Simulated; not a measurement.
# Pb2F2Cl2, r2SCAN: a self-consistent calculation at fixed positions

Program: an electronic-structure code (development build), plane waves with its own PAW datasets. The cell is strained, with displaced atoms. It was generated, and needn't be a real material.

## Input

Lengths are in Å, energies in eV and positions fractional. Keys for the starting density, mixing and convergence are left out.

```yaml
crystal:
  lattice:
    - [4.095363, 0.238274, 0.072822]
    - [0.238274, 3.971129, -0.035291]
    - [0.128228, -0.062141, 7.586754]
  atoms:
    - { symbol: Pb, position: [0.926557, 0.498119, 0.235613] }
    - { symbol: Pb, position: [0.529987, 0.017776, 0.790824] }
    - { symbol: F, position: [0.004163, 0.970048, 0.995706] }
    - { symbol: F, position: [0.475397, 0.474455, 0.957438] }
    - { symbol: Cl, position: [0.044722, 0.519125, 0.708811] }
    - { symbol: Cl, position: [0.509792, 0.937826, 0.402403] }
kpoints:
  mp_grid: { grid: [5, 5, 3], shift: [0.0, 0.0, 0.0] }
magnetization:
  spin_polarized: false
scf:
  occupations: { method: fermi_dirac }
  lower_state_search: "off"
hamiltonian:
  pseudopotentials: { kind: paw }
  xc: r2scan
basis:
  ecutwfc: 500
```

## Result

- Free energy: -27632.7659 eV per cell, -4605.4610 eV per atom (its zero depends on the PAW datasets)
- Energy extrapolated to zero smearing: -27632.7659 eV per cell
- Valence electrons: 56
- k-points at the start of the run: 38
- Spin: not polarised

Electrons near each atom are the smooth valence density's integral over a sphere (radii in Å: Pb 1.40, F 0.96, Cl 1.28). The spheres may overlap, only waves up to 11 Å⁻¹ are summed, and the values aren't ionic charges.

| Atom | Electrons |
|---|---|
| Pb 1 | 11.70 |
| Pb 2 | 11.88 |
| F 3 | 6.68 |
| F 4 | 6.73 |
| Cl 5 | 6.29 |
| Cl 6 | 6.24 |

Long-wave Fourier components of the smooth valence density, as the integral over the cell of the density times exp(-iG·r), in electrons:

| h k l | d, Å | Re | Im |
|---|---|---|---|
| 0 0 1 | 7.582 | 10.8 | 4.29 |
| 1 0 0 | 4.072 | -0.90 | 3.80 |
| 0 1 0 | 3.950 | -0.40 | 1.41 |
| 0 0 2 | 3.791 | -7.91 | 8.20 |
| 1 0 1 | 3.643 | 5.17 | -11.1 |
| 1 0 -1 | 3.534 | -2.50 | 10.5 |
| 0 1 -1 | 3.533 | -1.99 | -10.5 |
| 0 1 1 | 3.474 | 0.89 | 7.32 |
| 1 1 0 | 3.019 | -9.82 | 1.64 |
| 1 0 2 | 2.826 | -3.44 | -15.7 |
| 1 1 1 | 2.816 | 3.77 | 3.27 |
| 1 1 -1 | 2.794 | 18.5 | 3.11 |
| 0 1 -2 | 2.763 | 5.26 | -5.29 |
| 1 0 -2 | 2.726 | -2.53 | 6.88 |

This state isn't known to be the ground state.
